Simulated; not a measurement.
# CuEr, r2SCAN: a self-consistent calculation at fixed positions

Program: an electronic-structure code (development build), plane waves with its own PAW datasets. The cell matches entry 1524171 of the Crystallography Open Database, at 1.008 times its volume per atom.

## Input

Lengths are in Å, energies in eV and positions fractional. Keys for the starting density, mixing and convergence are left out.

```yaml
crystal:
  lattice:
    - [3.43863828, 0.0, 0.0]
    - [0.0, 3.43863828, 0.0]
    - [0.0, 0.0, 3.43863828]
  atoms:
    - { symbol: Cu, position: [0.0, 0.0, 0.0] }
    - { symbol: Er, position: [0.5, 0.5, 0.5] }
kpoints:
  mp_grid: { grid: [5, 5, 5], shift: [0.0, 0.0, 0.0] }
magnetization:
  spin_polarized: false
scf:
  occupations: { method: methfessel_paxton, width: 0.1133 }
hamiltonian:
  pseudopotentials: { kind: paw }
  xc: r2scan
basis:
  ecutwfc: 500
```

## Result

- Free energy: -18728.1240 eV per cell, -9364.0620 eV per atom (its zero depends on the PAW datasets)
- Energy extrapolated to zero smearing: -18728.1156 eV per cell
- Valence electrons: 41
- k-points at the start of the run: 63 (the crystal's symmetry wasn't imposed)
- Spin: not polarised

Electrons near each atom are the smooth valence density's integral over a sphere (radii in Å: Cu 1.40, Er 1.40). The spheres may overlap, only waves up to 11 Å⁻¹ are summed, and the values aren't ionic charges.

| Atom | Electrons |
|---|---|
| Cu 1 | 18.51 |
| Er 2 | 19.99 |

Long-wave Fourier components of the smooth valence density, as its integral over the cell times exp(-iG·r), in electrons:

| h k l | d, Å | Re | Im |
|---|---|---|---|
| 0 0 1 | 3.439 | -0.26 | 0.00 |
| 0 1 0 | 3.439 | -0.26 | 0.00 |
| 1 0 0 | 3.439 | -0.26 | 0.00 |
| 0 1 1 | 2.432 | 25.5 | 0.00 |
| 0 1 -1 | 2.432 | 25.5 | 0.00 |
| 1 0 1 | 2.432 | 25.5 | 0.00 |
| 1 0 -1 | 2.432 | 25.5 | 0.00 |
| 1 1 0 | 2.432 | 25.5 | 0.00 |
| 1 -1 0 | 2.432 | 25.5 | 0.00 |
| 1 1 1 | 1.985 | 1.00 | 0.00 |
| 1 1 -1 | 1.985 | 1.00 | 0.00 |
| 1 -1 1 | 1.985 | 1.00 | 0.00 |
| 1 -1 -1 | 1.985 | 1.00 | 0.00 |
| 0 0 2 | 1.719 | 18.4 | 0.00 |

This state isn't known to be the ground state.
